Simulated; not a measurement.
# Ru9Nb3, r2SCAN: a self-consistent calculation at fixed positions

Program: an electronic-structure code (development build), plane waves with its own PAW datasets. The cell is a stack of two films. It was generated, and needn't be a real material.

## Input

Lengths are in Å, energies in eV and positions fractional. Keys for the starting density, mixing and convergence are left out.

```yaml
crystal:
  lattice:
    - [3.940939, -1.4e-05, -0.000438]
    - [1.0e-05, -2.930578, 0.002901]
    - [-0.001856, -0.016514, 16.699154]
  atoms:
    - { symbol: Ru, position: [0.771084, 0.050219, 0.096996] }
    - { symbol: Ru, position: [0.734295, 0.539313, 0.253294] }
    - { symbol: Ru, position: [0.754308, 0.05584, 0.408089] }
    - { symbol: Ru, position: [0.277445, 0.620119, 0.050691] }
    - { symbol: Ru, position: [0.249417, 0.08706, 0.206769] }
    - { symbol: Ru, position: [0.238531, 0.547842, 0.357652] }
    - { symbol: Nb, position: [0.752075, 0.262681, 0.611522] }
    - { symbol: Nb, position: [0.741698, 0.241754, 0.775956] }
    - { symbol: Nb, position: [0.781423, 0.243636, 0.957985] }
    - { symbol: Ru, position: [0.25807, 0.777932, 0.52837] }
    - { symbol: Ru, position: [0.249608, 0.771776, 0.69888] }
    - { symbol: Ru, position: [0.245389, 0.745751, 0.867906] }
kpoints:
  mp_grid: { grid: [5, 6, 1], shift: [0.0, 0.5, 0.0] }
magnetization:
  spin_polarized: false
scf:
  occupations: { method: fermi_dirac }
  lower_state_search: "off"
hamiltonian:
  pseudopotentials: { kind: paw }
  xc: r2scan
basis:
  ecutwfc: 500
```

## Result

- Free energy: -66703.9919 eV per cell, -5558.6660 eV per atom (its zero depends on the PAW datasets)
- Energy extrapolated to zero smearing: -66703.7497 eV per cell
- Valence electrons: 183
- k-points at the start of the run: 15
- Spin: not polarised

Electrons near each atom are the smooth valence density's integral over a sphere (radii in Å: Ru 1.40, Nb 1.40). The spheres may overlap, only waves up to 11 Å⁻¹ are summed, and the values aren't ionic charges.

| Atom | Electrons |
|---|---|
| Ru 1 | 15.52 |
| Ru 2 | 15.29 |
| Ru 3 | 15.07 |
| Ru 4 | 15.35 |
| Ru 5 | 15.28 |
| Ru 6 | 15.24 |
| Nb 7 | 11.33 |
| Nb 8 | 11.40 |
| Nb 9 | 11.49 |
| Ru 10 | 15.01 |
| Ru 11 | 15.29 |
| Ru 12 | 15.15 |

Long-wave Fourier components of the smooth valence density, as its integral over the cell times exp(-iG·r), in electrons:

| h k l | d, Å | Re | Im |
|---|---|---|---|
| 0 0 1 | 16.699 | 3.48 | -12.3 |
| 0 0 2 | 8.350 | -6.02 | -2.95 |
| 0 0 3 | 5.566 | 6.14 | -6.14 |
| 0 0 4 | 4.175 | -3.35 | -5.01 |
| 1 0 0 | 3.941 | 0.73 | -9.55 |
| 1 0 -1 | 3.836 | -5.45 | 2.64 |
| 1 0 1 | 3.835 | 7.21 | 3.18 |
| 1 0 -2 | 3.564 | 0.98 | -1.43 |
| 1 0 2 | 3.564 | 1.38 | 2.21 |
| 0 0 5 | 3.340 | 2.82 | -7.92 |
| 1 0 -3 | 3.217 | -4.03 | 6.16 |
| 1 0 3 | 3.216 | 5.45 | 5.90 |
| 0 1 0 | 2.931 | 3.66 | 8.97 |
| 0 1 1 | 2.887 | -6.90 | -2.76 |

This state isn't known to be the ground state.
